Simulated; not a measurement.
# CrF2Ag, PBE with spin-orbit coupling: a self-consistent calculation at fixed positions

Program: an electronic-structure code (development build), plane waves with its own PAW datasets. The cell is a known structure type with other elements put in, at an estimated volume. It was generated, and needn't be a real material.

## Input

Lengths are in Å, energies in eV and positions fractional. Keys for the starting density, mixing and convergence are left out.

```yaml
crystal:
  lattice:
    - [3.133997, 0.0, 0.0]
    - [-1.566999, 2.714126, 0.0]
    - [0.0, -1.809414, 6.477978]
  atoms:
    - { symbol: Cr, position: [0.5, 0.0, 0.5] }
    - { symbol: F, position: [0.1119, 0.2238, 0.3357] }
    - { symbol: F, position: [0.8881, 0.7762, 0.6643] }
    - { symbol: Ag, position: [0.0, 0.0, 0.0] }
kpoints:
  mp_grid: { grid: [7, 7, 3], shift: [0.0, 0.0, 0.5] }
magnetization:
  noncollinear: true
  spin_orbit: true
scf:
  occupations: { method: cold, width: 0.2397 }
hamiltonian:
  pseudopotentials: { kind: paw_fr }
  xc: pbe
basis:
  ecutwfc: 420
```

## Result

- Free energy: -12584.4598 eV per cell, -3146.1149 eV per atom (its zero depends on the PAW datasets)
- Energy extrapolated to zero smearing: -12584.4481 eV per cell
- Valence electrons: 47
- k-points at the start of the run: 44
- Spin: spinor wavefunctions, with every site's spin moment under 0.01 μB

Electrons near each atom are the smooth valence density's integral over a sphere (radii in Å: Cr 1.40, F 0.96, Ag 1.40). The spheres may overlap, only waves up to 11 Å⁻¹ are summed, and the values aren't ionic charges.

| Atom | Electrons |
|---|---|
| Cr 1 | 13.39 |
| F 2 | 6.74 |
| F 3 | 6.74 |
| Ag 4 | 18.01 |

Long-wave Fourier components of the smooth valence density, as its integral over the cell times exp(-iG·r), in electrons:

| h k l | d, Å | Re | Im |
|---|---|---|---|
| 0 0 1 | 6.478 | -2.08 | 0.00 |
| 0 0 2 | 3.239 | 17.9 | 0.00 |
| 1 0 0 | 2.688 | 10.6 | 0.00 |
| 1 -1 0 | 2.688 | 10.6 | 0.00 |
| 0 1 -1 | 2.688 | 10.6 | 0.00 |
| 1 0 -1 | 2.614 | 21.5 | 0.00 |
| 1 -1 1 | 2.614 | 21.5 | 0.00 |
| 0 1 0 | 2.614 | 21.5 | 0.00 |
| 1 0 1 | 2.369 | 9.41 | 0.00 |
| 1 -1 -1 | 2.369 | 9.41 | 0.00 |
| 0 1 -2 | 2.369 | 9.41 | 0.00 |
| 0 1 1 | 2.225 | -6.02 | 0.00 |
| 1 0 -2 | 2.225 | -6.02 | 0.00 |
| 1 -1 2 | 2.225 | -6.02 | 0.00 |

A later search on this cell and these settings reached a state 389 meV per atom lower, so the state above isn't the ground state.
